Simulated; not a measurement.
# Ru3Zr2Si3, PBE: a self-consistent calculation at fixed positions

Program: an electronic-structure code (development build), plane waves with its own PAW datasets. The cell is a crystal's, with a point defect. It was generated, and needn't be a real material.

## Input

Lengths are in Å, energies in eV and positions fractional. Keys for the starting density, mixing and convergence are left out.

```yaml
crystal:
  lattice:
    - [3.149, 5.533368, 0.016689]
    - [-3.317639, 5.630732, 0.010266]
    - [0.003528, 0.008549, 3.568922]
  atoms:
    - { symbol: Ru, position: [0.292069, 0.777654, 0.95395] }
    - { symbol: Ru, position: [0.734603, 0.011697, 0.989005] }
    - { symbol: Ru, position: [0.986842, 0.21477, 0.901842] }
    - { symbol: Zr, position: [0.562003, 0.396105, 0.561165] }
    - { symbol: Zr, position: [0.009798, 0.579601, 0.524157] }
    - { symbol: Si, position: [0.995398, 0.006393, 0.473978] }
    - { symbol: Si, position: [0.317364, 0.317164, 0.03325] }
    - { symbol: Si, position: [0.680695, 0.672324, 0.967006] }
kpoints:
  mp_grid: { grid: [3, 3, 5], shift: [0.5, 0.0, 0.5] }
magnetization:
  spin_polarized: false
scf:
  occupations: { method: fermi_dirac, width: 0.0958 }
hamiltonian:
  pseudopotentials: { kind: paw }
  xc: pbe
basis:
  ecutwfc: 420
```

## Result

- Free energy: -27911.8338 eV per cell, -3488.9792 eV per atom (its zero depends on the PAW datasets)
- Energy extrapolated to zero smearing: -27911.7495 eV per cell
- Valence electrons: 84
- k-points at the start of the run: 23
- Spin: not polarised

Electrons near each atom are the smooth valence density's integral over a sphere (radii in Å: Ru 1.40, Zr 1.40, Si 1.40). The spheres may overlap, only waves up to 11 Å⁻¹ are summed, and the values aren't ionic charges.

| Atom | Electrons |
|---|---|
| Ru 1 | 15.43 |
| Ru 2 | 15.52 |
| Ru 3 | 15.80 |
| Zr 4 | 10.42 |
| Zr 5 | 10.36 |
| Si 6 | 4.70 |
| Si 7 | 3.82 |
| Si 8 | 3.99 |

Long-wave Fourier components of the smooth valence density, as its integral over the cell times exp(-iG·r), in electrons:

| h k l | d, Å | Re | Im |
|---|---|---|---|
| 0 1 0 | 5.668 | 3.42 | -2.35 |
| 1 1 0 | 5.580 | 16.5 | 2.23 |
| 1 0 0 | 5.522 | 9.82 | 4.62 |
| 0 0 1 | 3.569 | 18.6 | 14.0 |
| 1 2 0 | 3.267 | 0.76 | 2.82 |
| 1 -1 0 | 3.232 | -9.20 | 13.2 |
| 2 1 0 | 3.183 | -20.4 | -13.7 |
| 0 1 1 | 3.021 | 23.8 | 0.90 |
| 0 1 -1 | 3.019 | 17.1 | 1.75 |
| 1 1 1 | 3.013 | 13.1 | -0.95 |
| 1 0 1 | 3.003 | 2.08 | 3.11 |
| 1 1 -1 | 3.000 | 2.63 | -11.8 |
| 1 0 -1 | 2.992 | 1.49 | -3.87 |
| 0 2 0 | 2.834 | -3.59 | -1.68 |

This state isn't known to be the ground state.
